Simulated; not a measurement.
# Mg9Ce3, a composed functional: a self-consistent calculation at fixed positions

Program: an electronic-structure code (development build), plane waves with its own PAW datasets. The cell is a slab in vacuum. It was generated, and needn't be a real material.

## Input

Lengths are in Å, energies in eV and positions fractional. Keys for the starting density, mixing and convergence are left out.

```yaml
crystal:
  lattice:
    - [5.342678, 0.0, 0.0]
    - [-2.673513, 4.471645, 0.0]
    - [0.0, 0.0, 29.42482352]
  atoms:
    - { symbol: Mg, position: [0.606251, 0.369947, 0.33091438] }
    - { symbol: Mg, position: [0.307825, 0.701149, 0.49056317] }
    - { symbol: Mg, position: [0.946217, 0.957102, 0.63949357] }
    - { symbol: Mg, position: [0.973721, 0.986867, 0.41104635] }
    - { symbol: Mg, position: [0.668441, 0.352046, 0.56057812] }
    - { symbol: Mg, position: [0.37775, 0.698483, 0.71112826] }
    - { symbol: Mg, position: [0.317342, 0.724995, 0.36579715] }
    - { symbol: Mg, position: [0.968313, 0.997059, 0.51668163] }
    - { symbol: Mg, position: [0.678509, 0.322739, 0.66873826] }
    - { symbol: Ce, position: [0.968749, 0.978251, 0.28887174] }
    - { symbol: Ce, position: [0.617037, 0.326797, 0.44165675] }
    - { symbol: Ce, position: [0.310318, 0.663979, 0.58977308] }
kpoints:
  mp_grid: { grid: [4, 4, 1], shift: [0.0, 0.5, 0.0] }
magnetization:
  spin_polarized: false
scf:
  occupations: { method: gaussian, width: 0.0511 }
  lower_state_search: "off"
hamiltonian:
  pseudopotentials: { kind: paw }
  xc: { exchange: { slater: 0.64, pbe: 0.36 }, correlation: pbesol }
efield:
  axis: 3
  dipole_correction: true
basis:
  ecutwfc: 420
```

## Result

- Free energy: -36418.5950 eV per cell, -3034.8829 eV per atom (its zero depends on the PAW datasets)
- Energy extrapolated to zero smearing: -36418.5648 eV per cell
- Valence electrons: 126
- k-points at the start of the run: 8
- Spin: not polarised

Electrons near each atom are the smooth valence density's integral over a sphere (radii in Å: Mg 1.40, Ce 1.40). The spheres may overlap, only waves up to 11 Å⁻¹ are summed, and the values aren't ionic charges.

| Atom | Electrons |
|---|---|
| Mg 1 | 8.96 |
| Mg 2 | 8.97 |
| Mg 3 | 8.84 |
| Mg 4 | 8.94 |
| Mg 5 | 8.94 |
| Mg 6 | 8.70 |
| Mg 7 | 8.81 |
| Mg 8 | 8.84 |
| Mg 9 | 8.81 |
| Ce 10 | 9.26 |
| Ce 11 | 9.32 |
| Ce 12 | 9.35 |

Long-wave Fourier components of the smooth valence density, as its integral over the cell times exp(-iG·r), in electrons:

| h k l | d, Å | Re | Im |
|---|---|---|---|
| 0 0 1 | 29.425 | -86.6 | -0.69 |
| 0 0 2 | 14.712 | 12.2 | -0.60 |
| 0 0 3 | 9.808 | 23.9 | 1.75 |
| 0 0 4 | 7.356 | -8.51 | -1.01 |
| 0 0 5 | 5.885 | -13.8 | 0.72 |
| 0 0 6 | 4.904 | 11.2 | -2.70 |
| 1 -1 0 | 4.588 | 0.91 | -3.51 |
| 1 0 0 | 4.586 | -3.51 | 4.09 |
| 1 -1 1 | 4.533 | -7.22 | -6.74 |
| 1 -1 -1 | 4.533 | 8.44 | 13.7 |
| 1 0 1 | 4.531 | 1.16 | -8.19 |
| 1 0 -1 | 4.531 | 1.05 | 3.44 |
| 0 1 0 | 4.472 | 3.77 | 7.54 |
| 0 1 1 | 4.421 | -5.95 | -10.7 |

This state isn't known to be the ground state.
